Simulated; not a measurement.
# Cs2Ho2Zn2S6, r2SCAN: a self-consistent calculation at fixed positions

Program: an electronic-structure code (development build), plane waves with its own PAW datasets. The cell is a known structure type with other elements put in, then strained and with its atoms displaced. It was generated, and needn't be a real material.

## Input

Lengths are in Å, energies in eV and positions fractional. Keys for the starting density, mixing and convergence are left out.

```yaml
crystal:
  lattice:
    - [3.938447, 0.01416, 0.00732]
    - [1.942446, -7.416902, 0.129835]
    - [-0.019332, 0.17622, -10.456736]
  atoms:
    - { symbol: Cs, position: [0.742902, 0.517862, 0.747929] }
    - { symbol: Cs, position: [0.199023, 0.467441, 0.251222] }
    - { symbol: Ho, position: [0.002255, 0.010141, 0.00715] }
    - { symbol: Ho, position: [0.052577, 0.042787, 0.4861] }
    - { symbol: Zn, position: [0.470408, 0.067771, 0.760768] }
    - { symbol: Zn, position: [0.544017, 0.909872, 0.269323] }
    - { symbol: S, position: [0.415849, 0.229421, 0.928555] }
    - { symbol: S, position: [0.596077, 0.765599, 0.423598] }
    - { symbol: S, position: [0.659753, 0.771107, 0.061008] }
    - { symbol: S, position: [0.366794, 0.240535, 0.570919] }
    - { symbol: S, position: [0.145356, 0.932484, 0.738002] }
    - { symbol: S, position: [0.947843, 0.122971, 0.25157] }
kpoints:
  mp_grid: { grid: [5, 3, 2], shift: [0.0, 0.5, 0.5] }
magnetization:
  spin_polarized: false
scf:
  occupations: { method: fermi_dirac }
  lower_state_search: standard
hamiltonian:
  pseudopotentials: { kind: paw }
  xc: r2scan
basis:
  ecutwfc: 500
```

## Result

- Free energy: -46130.2049 eV per cell, -3844.1837 eV per atom (its zero depends on the PAW datasets)
- Energy extrapolated to zero smearing: -46129.8522 eV per cell
- Valence electrons: 120
- k-points at the start of the run: 15
- Spin: not polarised

Electrons near each atom are the smooth valence density's integral over a sphere (radii in Å: Cs 1.40, Ho 1.40, Zn 1.40, S 1.32). The spheres may overlap, only waves up to 11 Å⁻¹ are summed, and the values aren't ionic charges.

| Atom | Electrons |
|---|---|
| Cs 1 | 6.70 |
| Cs 2 | 6.73 |
| Ho 3 | 18.90 |
| Ho 4 | 19.06 |
| Zn 5 | 12.29 |
| Zn 6 | 11.77 |
| S 7 | 5.55 |
| S 8 | 5.61 |
| S 9 | 5.38 |
| S 10 | 5.54 |
| S 11 | 5.83 |
| S 12 | 5.50 |

Long-wave Fourier components of the smooth valence density, as its integral over the cell times exp(-iG·r), in electrons:

| h k l | d, Å | Re | Im |
|---|---|---|---|
| 0 0 1 | 10.452 | -0.99 | -2.44 |
| 0 1 0 | 7.421 | 53.5 | -7.09 |
| 0 1 -1 | 6.150 | -10.1 | 3.56 |
| 0 1 1 | 5.956 | 11.0 | 1.99 |
| 0 0 2 | 5.226 | 5.18 | 5.33 |
| 0 1 -2 | 4.343 | 19.7 | -8.85 |
| 0 1 2 | 4.206 | 18.8 | -0.40 |
| 1 0 0 | 3.813 | 8.09 | -5.46 |
| 1 1 0 | 3.800 | 3.28 | -13.5 |
| 0 2 0 | 3.710 | 34.7 | -8.22 |
| 1 0 1 | 3.588 | 4.89 | 1.14 |
| 1 1 -1 | 3.585 | 4.12 | 9.57 |
| 1 0 -1 | 3.577 | -2.32 | 11.3 |
| 1 1 1 | 3.557 | 0.72 | 9.31 |

This state isn't known to be the ground state.
